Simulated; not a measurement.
# Na2O8V2Ca2, r2SCAN: a self-consistent calculation at fixed positions

Program: an electronic-structure code (development build), plane waves with its own PAW datasets. The cell is strained, with displaced atoms. It was generated, and needn't be a real material.

## Input

Lengths are in Å, energies in eV and positions fractional. Keys for the starting density, mixing and convergence are left out.

```yaml
crystal:
  lattice:
    - [3.00994684, 4.57789663, -0.03744404]
    - [2.88840834, -4.50094195, 0.0201181]
    - [0.02106314, 0.04430823, -7.18732563]
  atoms:
    - { symbol: Na, position: [0.49536349, 0.51870339, 0.99806461] }
    - { symbol: Na, position: [0.49228381, 0.50592999, 0.5065825] }
    - { symbol: O, position: [0.2639911, 0.76006594, 0.42874056] }
    - { symbol: O, position: [0.75174399, 0.23890667, 0.93092037] }
    - { symbol: O, position: [0.74863588, 0.24311083, 0.56744268] }
    - { symbol: O, position: [0.25640882, 0.76099, 0.06315379] }
    - { symbol: O, position: [0.72530285, 0.81749921, 0.75706359] }
    - { symbol: O, position: [0.28685537, 0.1838295, 0.24374739] }
    - { symbol: O, position: [0.8173735, 0.69649932, 0.2314681] }
    - { symbol: O, position: [0.18388152, 0.28968529, 0.74171546] }
    - { symbol: V, position: [0.85838347, 0.15362385, 0.74870222] }
    - { symbol: V, position: [0.13576038, 0.834555, 0.24624139] }
    - { symbol: Ca, position: [0.18206045, 0.82721384, 0.75091192] }
    - { symbol: Ca, position: [0.83278513, 0.17507281, 0.25494735] }
kpoints:
  mp_grid: { grid: [4, 4, 3], shift: [0.0, 0.0, 0.0] }
magnetization:
  spin_polarized: false
scf:
  occupations: { method: fermi_dirac, width: 0.0128 }
  lower_state_search: "off"
hamiltonian:
  pseudopotentials: { kind: paw }
  xc: r2scan
basis:
  ecutwfc: 500
```

## Result

- Free energy: -17018.6239 eV per cell, -1215.6160 eV per atom (its zero depends on the PAW datasets)
- Energy extrapolated to zero smearing: -17018.6239 eV per cell
- Valence electrons: 112
- k-points at the start of the run: 26
- Spin: not polarised

Electrons near each atom are the smooth valence density's integral over a sphere (radii in Å: Na 1.40, O 0.95, V 1.40, Ca 1.40). The spheres may overlap, only waves up to 11 Å⁻¹ are summed, and the values aren't ionic charges.

| Atom | Electrons |
|---|---|
| Na 1 | 8.43 |
| Na 2 | 8.40 |
| O 3 | 5.84 |
| O 4 | 5.90 |
| O 5 | 5.87 |
| O 6 | 5.89 |
| O 7 | 5.82 |
| O 8 | 5.75 |
| O 9 | 5.87 |
| O 10 | 5.84 |
| V 11 | 16.64 |
| V 12 | 16.32 |
| Ca 13 | 8.38 |
| Ca 14 | 8.37 |

Long-wave Fourier components of the smooth valence density, as its integral over the cell times exp(-iG·r), in electrons:

| h k l | d, Å | Re | Im |
|---|---|---|---|
| 0 0 1 | 7.187 | 0.92 | 0.56 |
| 1 0 0 | 5.005 | 6.55 | -0.62 |
| 0 1 0 | 4.886 | 5.34 | 1.35 |
| 1 -1 0 | 4.538 | -3.89 | 2.12 |
| 1 0 1 | 4.130 | -11.8 | -0.17 |
| 1 0 -1 | 4.085 | 12.6 | 0.95 |
| 0 1 -1 | 4.045 | -13.0 | 1.37 |
| 0 1 1 | 4.037 | 13.5 | 2.82 |
| 1 -1 1 | 3.859 | -19.7 | 0.13 |
| 1 -1 -1 | 3.816 | 20.7 | -1.45 |
| 0 0 2 | 3.593 | -23.3 | -1.76 |
| 1 1 0 | 2.948 | 40.5 | -0.88 |
| 1 0 2 | 2.935 | -31.3 | -0.97 |
| 1 0 -2 | 2.903 | -30.3 | -0.04 |

This state isn't known to be the ground state.
